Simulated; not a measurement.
# MoSi2, a composed functional: a self-consistent calculation at fixed positions

Program: an electronic-structure code (development build), plane waves with its own PAW datasets. The cell is a known structure type with other elements put in, at an estimated volume. It was generated, and needn't be a real material.

## Input

Lengths are in Å, energies in eV and positions fractional. Keys for the starting density, mixing and convergence are left out.

```yaml
crystal:
  lattice:
    - [1.811457, 3.137533, 0.0]
    - [-1.811457, 3.137533, 0.0]
    - [0.0, 0.0, 3.641987]
  atoms:
    - { symbol: Mo, position: [0.0, 0.0, 0.0] }
    - { symbol: Si, position: [0.3333, 0.3334, 0.5] }
    - { symbol: Si, position: [0.6666, 0.6667, 0.5] }
kpoints:
  mp_grid: { grid: [4, 4, 3], shift: [0, 0, 0] }
magnetization:
  spin_polarized: false
scf:
  occupations: { method: fermi_dirac, width: 0.0497 }
hamiltonian:
  pseudopotentials: { kind: paw }
  xc:
    exchange: pbe
    correlation: pbe
    exx: { coeff: 0.369, omega: 0.177 }
basis:
  ecutwfc: 420
```

## Result

The hybrid ran on the mesh above. Its free energy and density were then corrected to a 6×6×5 mesh, by adding the change that a PBE run showed between the two meshes.

- Free energy: -6228.5187 eV per cell, -2076.1729 eV per atom (its zero depends on the PAW datasets)
- Valence electrons: 22
- k-points at the start of the run: 14
- Spin: not polarised

Electrons near each atom are the smooth valence density's integral over a sphere (radii in Å: Mo 1.40, Si 1.40). The spheres may overlap, only waves up to 11 Å⁻¹ are summed, and the values aren't ionic charges.

| Atom | Electrons |
|---|---|
| Mo 1 | 12.65 |
| Si 2 | 4.41 |
| Si 3 | 4.41 |

Long-wave Fourier components of the smooth valence density, as its integral over the cell times exp(-iG·r), in electrons:

| h k l | d, Å | Re | Im |
|---|---|---|---|
| 0 0 1 | 3.642 | 5.74 | 0.00 |
| 0 1 0 | 3.138 | 6.80 | 0.00 |
| 1 0 0 | 3.138 | 6.80 | 0.00 |
| 1 1 0 | 3.138 | 6.87 | 0.00 |
| 0 1 1 | 2.377 | 6.13 | 0.00 |
| 0 1 -1 | 2.377 | 6.13 | 0.00 |
| 1 0 1 | 2.377 | 6.13 | 0.00 |
| 1 0 -1 | 2.377 | 6.13 | 0.00 |
| 1 1 1 | 2.377 | 6.21 | 0.00 |
| 1 1 -1 | 2.377 | 6.21 | 0.00 |
| 0 0 2 | 1.821 | 3.55 | 0.00 |
| 1 -1 0 | 1.812 | 3.22 | 0.00 |
| 1 2 0 | 1.812 | 3.24 | 0.00 |
| 2 1 0 | 1.812 | 3.24 | 0.00 |

This state isn't known to be the ground state.
